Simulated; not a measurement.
# Pt2F8, a composed functional: a self-consistent calculation at fixed positions

Program: an electronic-structure code (development build), plane waves with its own PAW datasets. The cell matches entry 4030430 of the Crystallography Open Database, at 1.029 times its volume per atom.

## Input

Lengths are in Å, energies in eV and positions fractional. Keys for the starting density, mixing and convergence are left out.

```yaml
crystal:
  lattice:
    - [0.0, 4.687023, 2.8837]
    - [0.0, -4.687023, 2.8837]
    - [4.841507, 0.0, -2.8837]
  atoms:
    - { symbol: Pt, position: [0.0, 0.0, 0.0] }
    - { symbol: Pt, position: [0.75, 0.25, 0.5] }
    - { symbol: F, position: [0.2787, 0.0055, 0.3182] }
    - { symbol: F, position: [0.6873, 0.9605, 0.6818] }
    - { symbol: F, position: [0.7105, 0.9373, 0.1818] }
    - { symbol: F, position: [0.7555, 0.5287, 0.8182] }
    - { symbol: F, position: [0.7701, 0.4919, 0.326] }
    - { symbol: F, position: [0.1659, 0.4441, 0.674] }
    - { symbol: F, position: [0.1941, 0.4159, 0.174] }
    - { symbol: F, position: [0.2419, 0.0201, 0.826] }
kpoints:
  mp_grid: { grid: [3, 3, 2], shift: [0, 0, 0] }
magnetization:
  spin_polarized: false
scf:
  occupations: { method: fermi_dirac }
hamiltonian:
  pseudopotentials: { kind: paw }
  xc:
    exchange: pbe
    correlation: pbe
    exx: { coeff: 0.181, omega: 0.248 }
basis:
  ecutwfc: 420
```

## Result

The hybrid ran on the mesh above. Its free energy and density were then corrected to a 4×4×4 mesh, by adding the change that a PBE run showed between the two meshes.

- Free energy: -31504.6201 eV per cell, -3150.4620 eV per atom (its zero depends on the PAW datasets)
- Valence electrons: 92
- k-points at the start of the run: 8
- Spin: not polarised

Electrons near each atom are the smooth valence density's integral over a sphere (radii in Å: Pt 1.40, F 0.96). The spheres may overlap, only waves up to 11 Å⁻¹ are summed, and the values aren't ionic charges.

| Atom | Electrons |
|---|---|
| Pt 1 | 17.47 |
| Pt 2 | 17.47 |
| F 3 | 6.71 |
| F 4 | 6.71 |
| F 5 | 6.71 |
| F 6 | 6.71 |
| F 7 | 6.74 |
| F 8 | 6.74 |
| F 9 | 6.74 |
| F 10 | 6.74 |

Long-wave Fourier components of the smooth valence density, as its integral over the cell times exp(-iG·r), in electrons:

| h k l | d, Å | Re | Im |
|---|---|---|---|
| 0 1 0 | 4.381 | 13.9 | -15.1 |
| 0 1 -1 | 4.381 | 15.1 | 13.9 |
| 1 0 0 | 4.381 | 15.1 | 13.9 |
| 1 0 -1 | 4.381 | 13.9 | -15.1 |
| 1 -1 1 | 3.368 | 26.3 | 0.00 |
| 1 -1 -1 | 3.368 | 26.3 | 0.00 |
| 0 1 1 | 2.697 | 9.37 | 9.46 |
| 0 1 -2 | 2.697 | 9.46 | -9.37 |
| 1 0 1 | 2.697 | 9.46 | -9.37 |
| 1 0 -2 | 2.697 | 9.37 | 9.46 |
| 1 -2 0 | 2.643 | 8.79 | -8.96 |
| 1 -2 1 | 2.643 | 8.96 | 8.79 |
| 2 -1 0 | 2.643 | 8.96 | -8.79 |
| 2 -1 -1 | 2.643 | 8.79 | 8.96 |

This state isn't known to be the ground state.
